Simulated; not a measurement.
# Te6Ta3, r2SCAN: a self-consistent calculation at fixed positions

Program: an electronic-structure code (development build), plane waves with its own PAW datasets. The cell is a crystal's, with a point defect. It was generated, and needn't be a real material.

## Input

Lengths are in Å, energies in eV and positions fractional. Keys for the starting density, mixing and convergence are left out.

```yaml
crystal:
  lattice:
    - [-0.068099, 3.585195, -0.074059]
    - [3.246631, -1.987021, 6.584035]
    - [6.691171, 0.014336, -6.522614]
  atoms:
    - { symbol: Te, position: [0.009687, 0.000856, 0.699455] }
    - { symbol: Te, position: [0.967149, 0.015591, 0.344459] }
    - { symbol: Ta, position: [0.648625, 0.296599, 0.301853] }
    - { symbol: Te, position: [0.333342, 0.693337, 0.67467] }
    - { symbol: Te, position: [0.296705, 0.603766, 0.386011] }
    - { symbol: Te, position: [0.676817, 0.410463, 0.622177] }
    - { symbol: Ta, position: [0.021317, 0.988365, 0.013143] }
    - { symbol: Te, position: [0.65971, 0.316038, 0.021111] }
    - { symbol: Ta, position: [0.32544, 0.680035, 0.981489] }
kpoints:
  mp_grid: { grid: [5, 3, 2], shift: [0.5, 0.5, 0.5] }
magnetization:
  spin_polarized: false
scf:
  occupations: { method: gaussian, width: 0.017 }
  lower_state_search: "off"
hamiltonian:
  pseudopotentials: { kind: paw }
  xc: r2scan
basis:
  ecutwfc: 500
```

## Result

- Free energy: -71797.4597 eV per cell, -7977.4955 eV per atom (its zero depends on the PAW datasets)
- Energy extrapolated to zero smearing: -71797.4594 eV per cell
- Valence electrons: 135
- k-points at the start of the run: 15
- Spin: not polarised

Electrons near each atom are the smooth valence density's integral over a sphere (radii in Å: Te 1.40, Ta 1.40). The spheres may overlap, only waves up to 11 Å⁻¹ are summed, and the values aren't ionic charges.

| Atom | Electrons |
|---|---|
| Te 1 | 14.19 |
| Te 2 | 14.12 |
| Ta 3 | 11.17 |
| Te 4 | 14.42 |
| Te 5 | 14.35 |
| Te 6 | 14.32 |
| Ta 7 | 11.03 |
| Te 8 | 14.23 |
| Ta 9 | 10.93 |

Long-wave Fourier components of the smooth valence density, as the integral over the cell of the density times exp(-iG·r), in electrons:

| h k l | d, Å | Re | Im |
|---|---|---|---|
| 0 0 1 | 8.880 | -7.04 | 2.71 |
| 0 1 0 | 6.923 | -2.31 | 0.09 |
| 0 1 -1 | 6.535 | 23.5 | -3.62 |
| 0 1 1 | 4.785 | -5.20 | -5.66 |
| 0 0 2 | 4.440 | 3.13 | -2.76 |
| 0 1 -2 | 4.414 | -7.81 | -5.61 |
| 0 2 -1 | 3.630 | -10.7 | 5.66 |
| 1 -1 0 | 3.515 | 1.50 | -0.63 |
| 0 2 0 | 3.461 | 9.31 | -2.08 |
| 1 0 0 | 3.421 | 1.69 | -0.75 |
| 1 -1 1 | 3.342 | -1.79 | -6.14 |
| 0 1 2 | 3.299 | -12.1 | 3.74 |
| 1 0 -1 | 3.295 | -5.82 | 3.64 |
| 0 2 -2 | 3.267 | -22.5 | 0.12 |

This state isn't known to be the ground state.
